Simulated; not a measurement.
# Au2Sb4La2In2I2, r2SCAN: a self-consistent calculation at fixed positions

Program: an electronic-structure code (development build), plane waves with its own PAW datasets. The cell is a stack of two films. It was generated, and needn't be a real material.

## Input

Lengths are in Å, energies in eV and positions fractional. Keys for the starting density, mixing and convergence are left out.

```yaml
crystal:
  lattice:
    - [4.672843, -0.133505, 0.052761]
    - [-0.13122, 4.417696, 0.010988]
    - [0.189448, 0.04014, 16.857435]
  atoms:
    - { symbol: Au, position: [0.433626, 0.655876, 0.347531] }
    - { symbol: Au, position: [0.889819, 0.103607, 0.351933] }
    - { symbol: Sb, position: [0.990521, 0.62267, 0.446266] }
    - { symbol: Sb, position: [0.451716, 0.192393, 0.256499] }
    - { symbol: La, position: [0.899443, 0.650794, 0.23022] }
    - { symbol: La, position: [0.438675, 0.129674, 0.505269] }
    - { symbol: Sb, position: [0.469976, 0.669486, 0.050624] }
    - { symbol: Sb, position: [0.969113, 0.121374, 0.070586] }
    - { symbol: In, position: [0.568883, 0.517775, 0.893386] }
    - { symbol: In, position: [0.010141, 0.46712, 0.70711] }
    - { symbol: I, position: [0.54892, 0.042596, 0.685971] }
    - { symbol: I, position: [0.061007, 0.001646, 0.903041] }
kpoints:
  mp_grid: { grid: [4, 4, 1], shift: [0.5, 0.0, 0.5] }
magnetization:
  spin_polarized: false
scf:
  occupations: { method: fermi_dirac }
  lower_state_search: "off"
hamiltonian:
  pseudopotentials: { kind: paw }
  xc: r2scan
total_charge: -1
basis:
  ecutwfc: 500
```

## Result

- Free energy: -91125.0082 eV per cell, -7593.7507 eV per atom (its zero depends on the PAW datasets)
- Energy extrapolated to zero smearing: -91124.9110 eV per cell
- Valence electrons: 181
- k-points at the start of the run: 8
- Spin: not polarised

Electrons near each atom are the smooth valence density's integral over a sphere (radii in Å: Au 1.40, Sb 1.40, La 1.40, In 1.40, I 1.40). The spheres may overlap, only waves up to 11 Å⁻¹ are summed, and the values aren't ionic charges.

| Atom | Electrons |
|---|---|
| Au 1 | 18.18 |
| Au 2 | 18.12 |
| Sb 3 | 13.34 |
| Sb 4 | 13.40 |
| La 5 | 8.38 |
| La 6 | 8.21 |
| Sb 7 | 13.11 |
| Sb 8 | 13.08 |
| In 9 | 11.44 |
| In 10 | 11.39 |
| I 11 | 15.20 |
| I 12 | 15.18 |

Long-wave Fourier components of the smooth valence density, as its integral over the cell times exp(-iG·r), in electrons:

| h k l | d, Å | Re | Im |
|---|---|---|---|
| 0 0 1 | 16.854 | -4.62 | -25.9 |
| 0 0 2 | 8.427 | -6.99 | 30.6 |
| 0 0 3 | 5.618 | 38.5 | -11.5 |
| 1 0 0 | 4.666 | -1.93 | 5.02 |
| 1 0 1 | 4.523 | 3.06 | -0.31 |
| 1 0 -1 | 4.471 | 0.93 | -3.71 |
| 0 1 0 | 4.412 | 9.00 | -1.10 |
| 0 1 1 | 4.274 | 7.56 | 3.07 |
| 0 1 -1 | 4.262 | -1.02 | -0.32 |
| 0 0 4 | 4.213 | -11.7 | 5.83 |
| 1 0 2 | 4.122 | 11.2 | 2.04 |
| 1 0 -2 | 4.043 | 9.85 | -13.6 |
| 0 1 2 | 3.918 | -11.0 | 7.76 |
| 0 1 -2 | 3.899 | 9.32 | 17.3 |

This state isn't known to be the ground state.
